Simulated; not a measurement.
# As8Ho6, a composed functional: a self-consistent calculation at fixed positions

Program: an electronic-structure code (development build), plane waves with its own PAW datasets. The cell is a known structure type with other elements put in, at an estimated volume. It was generated, and needn't be a real material.

## Input

Lengths are in Å, energies in eV and positions fractional. Keys for the starting density, mixing and convergence are left out.

```yaml
crystal:
  lattice:
    - [0.0, 8.70607, 2.905268]
    - [0.0, 0.0, 5.810535]
    - [7.221804, 0.0, -2.905268]
  atoms:
    - { symbol: As, position: [0.9942, 0.8438, 0.1716] }
    - { symbol: As, position: [0.0058, 0.6664, 0.8284] }
    - { symbol: As, position: [0.4942, 0.9222, 0.3284] }
    - { symbol: As, position: [0.5058, 0.088, 0.6716] }
    - { symbol: As, position: [0.841, 0.3978, 0.6722] }
    - { symbol: As, position: [0.159, 0.5666, 0.3278] }
    - { symbol: As, position: [0.341, 0.9756, 0.8278] }
    - { symbol: As, position: [0.659, 0.4888, 0.1722] }
    - { symbol: Ho, position: [0.0, 0.25, 0.0] }
    - { symbol: Ho, position: [0.5, 0.5, 0.5] }
    - { symbol: Ho, position: [0.165, 0.1418, 0.504] }
    - { symbol: Ho, position: [0.835, 0.8028, 0.496] }
    - { symbol: Ho, position: [0.665, 0.8878, 0.996] }
    - { symbol: Ho, position: [0.335, 0.5568, 0.004] }
kpoints:
  mp_grid: { grid: [2, 4, 3], shift: [0.5, 0.5, 0.5] }
magnetization:
  spin_polarized: false
scf:
  occupations: { method: fermi_dirac }
  lower_state_search: "off"
hamiltonian:
  pseudopotentials: { kind: paw }
  xc: { exchange: slater, correlation: pbe }
basis:
  ecutwfc: 420
```

## Result

- Free energy: -104027.5547 eV per cell, -7430.5396 eV per atom (its zero depends on the PAW datasets)
- Energy extrapolated to zero smearing: -104025.4493 eV per cell
- Valence electrons: 246
- k-points at the start of the run: 12
- Spin: not polarised

Electrons near each atom are the smooth valence density's integral over a sphere (radii in Å: As 1.40, Ho 1.40). The spheres may overlap, only waves up to 11 Å⁻¹ are summed, and the values aren't ionic charges.

| Atom | Electrons |
|---|---|
| As 1 | 14.12 |
| As 2 | 14.12 |
| As 3 | 14.12 |
| As 4 | 14.12 |
| As 5 | 14.05 |
| As 6 | 14.06 |
| As 7 | 14.05 |
| As 8 | 14.06 |
| Ho 9 | 18.89 |
| Ho 10 | 18.89 |
| Ho 11 | 18.88 |
| Ho 12 | 18.88 |
| Ho 13 | 18.88 |
| Ho 14 | 18.88 |

Long-wave Fourier components of the smooth valence density, as its integral over the cell times exp(-iG·r), in electrons:

| h k l | d, Å | Re | Im |
|---|---|---|---|
| 1 0 1 | 5.558 | 10.7 | 0.00 |
| 1 0 -1 | 5.558 | 10.7 | 0.00 |
| 0 1 0 | 5.149 | -3.19 | 22.5 |
| 0 1 -1 | 5.149 | -22.5 | -3.19 |
| 1 1 0 | 5.149 | -22.5 | -3.19 |
| 1 1 -1 | 5.149 | -3.19 | 22.5 |
| 2 0 0 | 4.353 | 29.4 | 0.00 |
| 1 -1 0 | 3.950 | 9.62 | 4.83 |
| 2 1 0 | 3.950 | -4.82 | -9.60 |
| 1 -1 1 | 3.950 | -4.83 | 9.62 |
| 2 1 -1 | 3.950 | 9.60 | -4.82 |
| 2 0 1 | 3.728 | -32.2 | 0.00 |
| 2 0 -1 | 3.728 | 32.2 | 0.00 |
| 0 1 1 | 3.626 | 15.8 | 18.8 |

This state isn't known to be the ground state.
